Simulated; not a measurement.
# Cu4Yb4As8, r2SCAN: a self-consistent calculation at fixed positions

Program: an electronic-structure code (development build), plane waves with its own PAW datasets. The cell is a slab in vacuum. It was generated, and needn't be a real material.

## Input

Lengths are in Å, energies in eV and positions fractional. Keys for the starting density, mixing and convergence are left out.

```yaml
crystal:
  lattice:
    - [3.693318, 0.0, 0.0]
    - [-0.089846, 9.369722, 0.0]
    - [0.0, 0.0, 17.616316]
  atoms:
    - { symbol: Cu, position: [0.195081, 0.543992, 0.044338] }
    - { symbol: Cu, position: [0.293615, 0.524501, 0.269135] }
    - { symbol: Cu, position: [0.78609, 0.487022, 0.159531] }
    - { symbol: Cu, position: [0.816197, 0.516655, 0.372737] }
    - { symbol: Yb, position: [0.176348, 0.245252, 0.158965] }
    - { symbol: Yb, position: [0.225185, 0.256674, 0.380995] }
    - { symbol: Yb, position: [0.725883, 0.775994, 0.060637] }
    - { symbol: Yb, position: [0.787579, 0.771906, 0.2565] }
    - { symbol: As, position: [0.289212, 0.006037, 0.041534] }
    - { symbol: As, position: [0.21106, 0.012711, 0.264057] }
    - { symbol: As, position: [0.76103, 0.003961, 0.158183] }
    - { symbol: As, position: [0.811647, 0.048298, 0.380703] }
    - { symbol: As, position: [0.739475, 0.318266, 0.056822] }
    - { symbol: As, position: [0.773563, 0.338065, 0.255684] }
    - { symbol: As, position: [0.292337, 0.678216, 0.166118] }
    - { symbol: As, position: [0.221149, 0.672333, 0.381721] }
kpoints:
  mp_grid: { grid: [5, 2, 1], shift: [0.0, 0.5, 0.0] }
magnetization:
  spin_polarized: false
scf:
  occupations: { method: fermi_dirac, width: 0.017 }
  lower_state_search: standard
hamiltonian:
  pseudopotentials: { kind: paw }
  xc: r2scan
basis:
  ecutwfc: 500
```

## Result

- Free energy: -120666.6309 eV per cell, -7541.6644 eV per atom (its zero depends on the PAW datasets)
- Energy extrapolated to zero smearing: -120666.6225 eV per cell
- Valence electrons: 292
- k-points at the start of the run: 5
- Spin: not polarised

Electrons near each atom are the smooth valence density's integral over a sphere (radii in Å: Cu 1.40, Yb 1.40, As 1.40). The spheres may overlap, only waves up to 11 Å⁻¹ are summed, and the values aren't ionic charges.

| Atom | Electrons |
|---|---|
| Cu 1 | 18.37 |
| Cu 2 | 18.95 |
| Cu 3 | 19.05 |
| Cu 4 | 18.87 |
| Yb 5 | 22.46 |
| Yb 6 | 22.19 |
| Yb 7 | 22.22 |
| Yb 8 | 22.33 |
| As 9 | 13.95 |
| As 10 | 14.19 |
| As 11 | 14.27 |
| As 12 | 14.09 |
| As 13 | 14.08 |
| As 14 | 14.55 |
| As 15 | 14.63 |
| As 16 | 14.27 |

Long-wave Fourier components of the smooth valence density, as its integral over the cell times exp(-iG·r), in electrons:

| h k l | d, Å | Re | Im |
|---|---|---|---|
| 0 0 1 | 17.616 | 49.4 | -205 |
| 0 1 0 | 9.370 | -35.9 | 1.85 |
| 0 0 2 | 8.808 | -40.1 | -25.4 |
| 0 1 1 | 8.272 | -1.66 | 41.4 |
| 0 1 -1 | 8.272 | 0.05 | -13.2 |
| 0 1 2 | 6.418 | 17.7 | -1.09 |
| 0 1 -2 | 6.418 | 0.14 | 3.42 |
| 0 0 3 | 5.872 | 27.9 | -47.0 |
| 0 1 3 | 4.976 | -17.1 | 15.6 |
| 0 1 -3 | 4.976 | 5.16 | 5.74 |
| 0 2 0 | 4.685 | 4.23 | -12.6 |
| 0 2 1 | 4.527 | -8.14 | 13.2 |
| 0 2 -1 | 4.527 | 8.46 | 17.1 |
| 0 0 4 | 4.404 | -24.7 | -21.3 |

This state isn't known to be the ground state.
